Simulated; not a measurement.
# PbCs2Cl6, r2SCAN: a self-consistent calculation at fixed positions

Program: an electronic-structure code (development build), plane waves with its own PAW datasets. The cell is a known structure type with other elements put in, at an estimated volume. It was generated, and needn't be a real material.

## Input

Lengths are in Å, energies in eV and positions fractional. Keys for the starting density, mixing and convergence are left out.

```yaml
crystal:
  lattice:
    - [0.0, 5.145165, 5.145165]
    - [5.145165, 0.0, 5.145165]
    - [5.145165, 5.145165, 0.0]
  atoms:
    - { symbol: Pb, position: [0.0, 0.0, 0.0], spin: 0.1111 }
    - { symbol: Cs, position: [0.25, 0.25, 0.25], spin: 0.1111 }
    - { symbol: Cs, position: [0.75, 0.75, 0.75], spin: 0.1111 }
    - { symbol: Cl, position: [0.755, 0.245, 0.245], spin: 0.1111 }
    - { symbol: Cl, position: [0.245, 0.755, 0.245], spin: 0.1111 }
    - { symbol: Cl, position: [0.245, 0.755, 0.755], spin: 0.1111 }
    - { symbol: Cl, position: [0.755, 0.245, 0.755], spin: 0.1111 }
    - { symbol: Cl, position: [0.245, 0.245, 0.755], spin: 0.1111 }
    - { symbol: Cl, position: [0.755, 0.755, 0.245], spin: 0.1111 }
kpoints:
  mp_grid: { grid: [3, 3, 3], shift: [0.0, 0.0, 0.0] }
magnetization:
  spin_polarized: true
scf:
  occupations: { method: fermi_dirac, width: 0.0306 }
hamiltonian:
  pseudopotentials: { kind: paw }
  xc: r2scan
basis:
  ecutwfc: 500
total_charge: 1.0
```

## Result

- Free energy: -29810.3489 eV per cell, -3312.2610 eV per atom (its zero depends on the PAW datasets)
- Energy extrapolated to zero smearing: -29810.3339 eV per cell
- Valence electrons: 73
- k-points at the start of the run: 4
- Spin: collinear
- Total spin moment of the cell: about 1.0 μB

Electrons near each atom are the smooth valence density's integral over a sphere (radii in Å: Pb 1.40, Cs 1.40, Cl 1.28). The spheres may overlap, only waves up to 11 Å⁻¹ are summed, and the values aren't ionic charges. The spin moments are the program's own, from other spheres that don't overlap.

| Atom | Electrons | Spin moment, μB |
|---|---|---|
| Pb 1 | 11.94 | -0.01 |
| Cs 2 | 6.67 | 0.00 |
| Cs 3 | 6.67 | 0.00 |
| Cl 4 | 6.12 | 0.14 |
| Cl 5 | 6.12 | 0.14 |
| Cl 6 | 6.12 | 0.14 |
| Cl 7 | 6.12 | 0.14 |
| Cl 8 | 6.12 | 0.14 |
| Cl 9 | 6.12 | 0.14 |

Long-wave Fourier components of the smooth valence density, as its integral over the cell times exp(-iG·r), in electrons:

| h k l | d, Å | Re | Im |
|---|---|---|---|
| 0 0 1 | 5.941 | 12.5 | 0.00 |
| 0 1 0 | 5.941 | 12.5 | 0.00 |
| 1 0 0 | 5.941 | 12.5 | 0.00 |
| 1 1 1 | 5.941 | 12.5 | 0.00 |
| 0 1 1 | 5.145 | 9.94 | 0.00 |
| 1 0 1 | 5.145 | 9.94 | 0.00 |
| 1 1 0 | 5.145 | 9.94 | 0.00 |
| 0 1 -1 | 3.638 | 8.24 | 0.00 |
| 1 0 -1 | 3.638 | 8.24 | 0.00 |
| 1 1 2 | 3.638 | 8.24 | 0.00 |
| 1 2 1 | 3.638 | 8.24 | 0.00 |
| 1 -1 0 | 3.638 | 8.24 | 0.00 |
| 2 1 1 | 3.638 | 8.24 | 0.00 |
| 0 1 2 | 3.103 | 7.40 | 0.00 |

This state isn't known to be the ground state.
